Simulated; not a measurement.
# La2Br2, PBE: a self-consistent calculation at fixed positions

Program: an electronic-structure code (development build), plane waves with its own PAW datasets. The cell is a known structure type with other elements put in, then strained and with its atoms displaced. It was generated, and needn't be a real material.

## Input

Lengths are in Å, energies in eV and positions fractional. Keys for the starting density, mixing and convergence are left out.

```yaml
crystal:
  lattice:
    - [4.13683, 0.053122, 0.01095]
    - [-2.02241, 3.598608, 0.00626]
    - [-2.028529, 1.21221, 9.303121]
  atoms:
    - { symbol: La, position: [0.234423, 0.785468, 0.663774] }
    - { symbol: La, position: [0.779823, 0.22186, 0.338307] }
    - { symbol: Br, position: [0.388638, 0.605287, 0.155524] }
    - { symbol: Br, position: [0.615566, 0.37589, 0.847359] }
kpoints:
  mp_grid: { grid: [5, 5, 2], shift: [0.5, 0.0, 0.5] }
magnetization:
  spin_polarized: false
scf:
  occupations: { method: fermi_dirac, width: 0.0482 }
  lower_state_search: "off"
hamiltonian:
  pseudopotentials: { kind: paw }
  xc: pbe
basis:
  ecutwfc: 420
```

## Result

- Free energy: -18071.1018 eV per cell, -4517.7755 eV per atom (its zero depends on the PAW datasets)
- Energy extrapolated to zero smearing: -18071.0738 eV per cell
- Valence electrons: 36
- k-points at the start of the run: 25
- Spin: not polarised

Electrons near each atom are the smooth valence density's integral over a sphere (radii in Å: La 1.40, Br 1.40). The spheres may overlap, only waves up to 11 Å⁻¹ are summed, and the values aren't ionic charges.

| Atom | Electrons |
|---|---|
| La 1 | 8.21 |
| La 2 | 8.21 |
| Br 3 | 6.16 |
| Br 4 | 6.16 |

Long-wave Fourier components of the smooth valence density, as its integral over the cell times exp(-iG·r), in electrons:

| h k l | d, Å | Re | Im |
|---|---|---|---|
| 0 0 1 | 9.304 | -2.93 | 0.00 |
| 0 0 2 | 4.652 | -9.54 | 0.14 |
| 1 0 0 | 3.606 | -4.32 | 0.01 |
| 0 1 0 | 3.591 | -3.67 | -0.38 |
| 1 -1 -1 | 3.524 | -3.40 | 0.31 |
| 0 1 1 | 3.513 | -8.51 | 0.33 |
| 1 0 -1 | 3.509 | -8.33 | 0.35 |
| 1 -1 0 | 3.445 | -8.17 | 0.12 |
| 1 0 1 | 3.232 | 0.60 | -0.22 |
| 0 1 -1 | 3.208 | 0.29 | -0.55 |
| 1 -1 -2 | 3.165 | 0.22 | 0.29 |
| 0 0 3 | 3.102 | 2.49 | 0.00 |
| 0 1 2 | 3.049 | 11.6 | 0.00 |
| 1 0 -2 | 3.034 | 11.7 | -0.18 |

This state isn't known to be the ground state.
